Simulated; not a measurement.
# NbPd3, PBE: a self-consistent calculation at fixed positions

Program: an electronic-structure code (development build), plane waves with its own PAW datasets. The cell matches entry 1538101 of the Crystallography Open Database, at 1.033 times its volume per atom.

## Input

Lengths are in Å, energies in eV and positions fractional. Keys for the starting density, mixing and convergence are left out.

```yaml
crystal:
  lattice:
    - [0.0, 3.937594, 0.0]
    - [3.937594, 0.0, 0.0]
    - [1.968797, 1.968797, -3.999767]
  atoms:
    - { symbol: Nb, position: [0.0, 0.0, 0.0] }
    - { symbol: Pd, position: [0.75, 0.25, 0.5] }
    - { symbol: Pd, position: [0.25, 0.75, 0.5] }
    - { symbol: Pd, position: [0.5, 0.5, 0.0] }
kpoints:
  mp_grid: { grid: [5, 5, 5], shift: [0.0, 0.0, 0.5] }
magnetization:
  spin_polarized: false
scf:
  occupations: { method: fermi_dirac }
  lower_state_search: "off"
hamiltonian:
  pseudopotentials: { kind: paw }
  xc: pbe
basis:
  ecutwfc: 420
```

## Result

- Free energy: -25472.6208 eV per cell, -6368.1552 eV per atom (its zero depends on the PAW datasets)
- Energy extrapolated to zero smearing: -25472.5934 eV per cell
- Valence electrons: 67
- k-points at the start of the run: 18
- Spin: not polarised

Electrons near each atom are the smooth valence density's integral over a sphere (radii in Å: Nb 1.40, Pd 1.40). The spheres may overlap, only waves up to 11 Å⁻¹ are summed, and the values aren't ionic charges.

| Atom | Electrons |
|---|---|
| Nb 1 | 11.24 |
| Pd 2 | 17.46 |
| Pd 3 | 17.46 |
| Pd 4 | 17.47 |

Long-wave Fourier components of the smooth valence density, as its integral over the cell times exp(-iG·r), in electrons:

| h k l | d, Å | Re | Im |
|---|---|---|---|
| 0 0 1 | 4.000 | -5.26 | 0.00 |
| 0 1 0 | 3.533 | -5.16 | 0.00 |
| 1 0 0 | 3.533 | -5.16 | 0.00 |
| 0 1 1 | 3.533 | -5.16 | 0.00 |
| 1 0 1 | 3.533 | -5.16 | 0.00 |
| 1 1 1 | 2.784 | -4.77 | 0.00 |
| 1 -1 0 | 2.784 | -4.77 | 0.00 |
| 1 1 0 | 2.285 | 31.1 | 0.00 |
| 1 1 2 | 2.285 | 31.1 | 0.00 |
| 1 -1 1 | 2.285 | 31.1 | 0.00 |
| 1 -1 -1 | 2.285 | 31.1 | 0.00 |
| 0 1 2 | 2.208 | -4.09 | 0.00 |
| 0 1 -1 | 2.208 | -4.09 | 0.00 |
| 1 0 2 | 2.208 | -4.09 | 0.00 |

This state isn't known to be the ground state.
